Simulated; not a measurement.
# Mn8N8, PBE: a self-consistent calculation at fixed positions

Program: an electronic-structure code (development build), plane waves with its own PAW datasets. The cell is a known structure type with other elements put in, at an estimated volume. It was generated, and needn't be a real material.

## Input

Lengths are in Å, energies in eV and positions fractional. Keys for the starting density, mixing and convergence are left out.

```yaml
crystal:
  lattice:
    - [5.584335, 0.0, 0.0]
    - [-2.792168, 4.83618, 0.0]
    - [0.0, 0.0, 5.464775]
  atoms:
    - { symbol: Mn, position: [0.0, 0.0, 0.25], spin: 4.5 }
    - { symbol: Mn, position: [0.0, 0.0, 0.75], spin: 4.5 }
    - { symbol: Mn, position: [0.49, 0.51, 0.25], spin: 4.5 }
    - { symbol: Mn, position: [0.98, 0.49, 0.75], spin: 4.5 }
    - { symbol: Mn, position: [0.49, 0.98, 0.25], spin: 4.5 }
    - { symbol: Mn, position: [0.51, 0.49, 0.75], spin: 4.5 }
    - { symbol: Mn, position: [0.02, 0.51, 0.25], spin: 4.5 }
    - { symbol: Mn, position: [0.51, 0.02, 0.75], spin: 4.5 }
    - { symbol: "N", position: [0.3333, 0.6667, 0.5], spin: 0.0 }
    - { symbol: "N", position: [0.6666, 0.3333, 0.0], spin: 0.0 }
    - { symbol: "N", position: [0.167, 0.833, 0.0], spin: 0.0 }
    - { symbol: "N", position: [0.334, 0.167, 0.5], spin: 0.0 }
    - { symbol: "N", position: [0.167, 0.334, 0.0], spin: 0.0 }
    - { symbol: "N", position: [0.833, 0.167, 0.5], spin: 0.0 }
    - { symbol: "N", position: [0.666, 0.833, 0.0], spin: 0.0 }
    - { symbol: "N", position: [0.833, 0.666, 0.5], spin: 0.0 }
kpoints:
  mp_grid: { grid: [4, 4, 4], shift: [0.0, 0.0, 0.0] }
magnetization:
  spin_polarized: true
scf:
  occupations: { method: fermi_dirac }
hamiltonian:
  pseudopotentials: { kind: paw }
  xc: pbe
basis:
  ecutwfc: 420
```

## Result

- Free energy: -34264.5797 eV per cell, -2141.5362 eV per atom (its zero depends on the PAW datasets)
- Energy extrapolated to zero smearing: -34264.3924 eV per cell
- Valence electrons: 160
- k-points at the start of the run: 24
- Spin: collinear
- Total spin moment of the cell: about 0.2 μB

Electrons near each atom are the smooth valence density's integral over a sphere (radii in Å: Mn 1.40, N 1.02). The spheres may overlap, only waves up to 11 Å⁻¹ are summed, and the values aren't ionic charges. The spin moments are the program's own, from other spheres that don't overlap.

| Atom | Electrons | Spin moment, μB |
|---|---|---|
| Mn 1 | 14.96 | 2.34 |
| Mn 2 | 14.96 | 2.34 |
| Mn 3 | 15.02 | 2.18 |
| Mn 4 | 15.02 | 2.18 |
| Mn 5 | 15.02 | -2.19 |
| Mn 6 | 15.02 | -2.21 |
| Mn 7 | 15.02 | -2.21 |
| Mn 8 | 15.02 | -2.19 |
| N 9 | 4.87 | 0.02 |
| N 10 | 4.87 | 0.02 |
| N 11 | 4.86 | 0.00 |
| N 12 | 4.86 | 0.00 |
| N 13 | 4.86 | -0.01 |
| N 14 | 4.86 | 0.00 |
| N 15 | 4.86 | 0.00 |
| N 16 | 4.86 | -0.01 |

Long-wave Fourier components of the smooth valence density, as its integral over the cell times exp(-iG·r), in electrons:

| h k l | d, Å | Re | Im |
|---|---|---|---|
| 0 1 0 | 4.836 | -0.17 | 0.00 |
| 1 -1 0 | 4.836 | -0.17 | 0.00 |
| 1 0 0 | 4.836 | -0.17 | 0.00 |
| 0 1 1 | 3.622 | 5.80 | 0.04 |
| 0 1 -1 | 3.622 | -5.80 | 0.04 |
| 1 0 1 | 3.622 | -5.80 | -0.04 |
| 1 0 -1 | 3.622 | 5.80 | -0.03 |
| 1 -1 1 | 3.622 | 5.80 | 0.04 |
| 1 -1 -1 | 3.622 | -5.80 | 0.03 |
| 1 1 0 | 2.792 | 0.72 | 0.00 |
| 1 -2 0 | 2.792 | 0.72 | 0.00 |
| 2 -1 0 | 2.792 | 0.74 | 0.00 |
| 0 0 2 | 2.732 | -52.9 | 0.00 |
| 0 2 0 | 2.418 | 59.4 | 0.00 |

A later search on this cell and these settings reached a state 3.2 meV per atom lower, so the state above isn't the ground state.
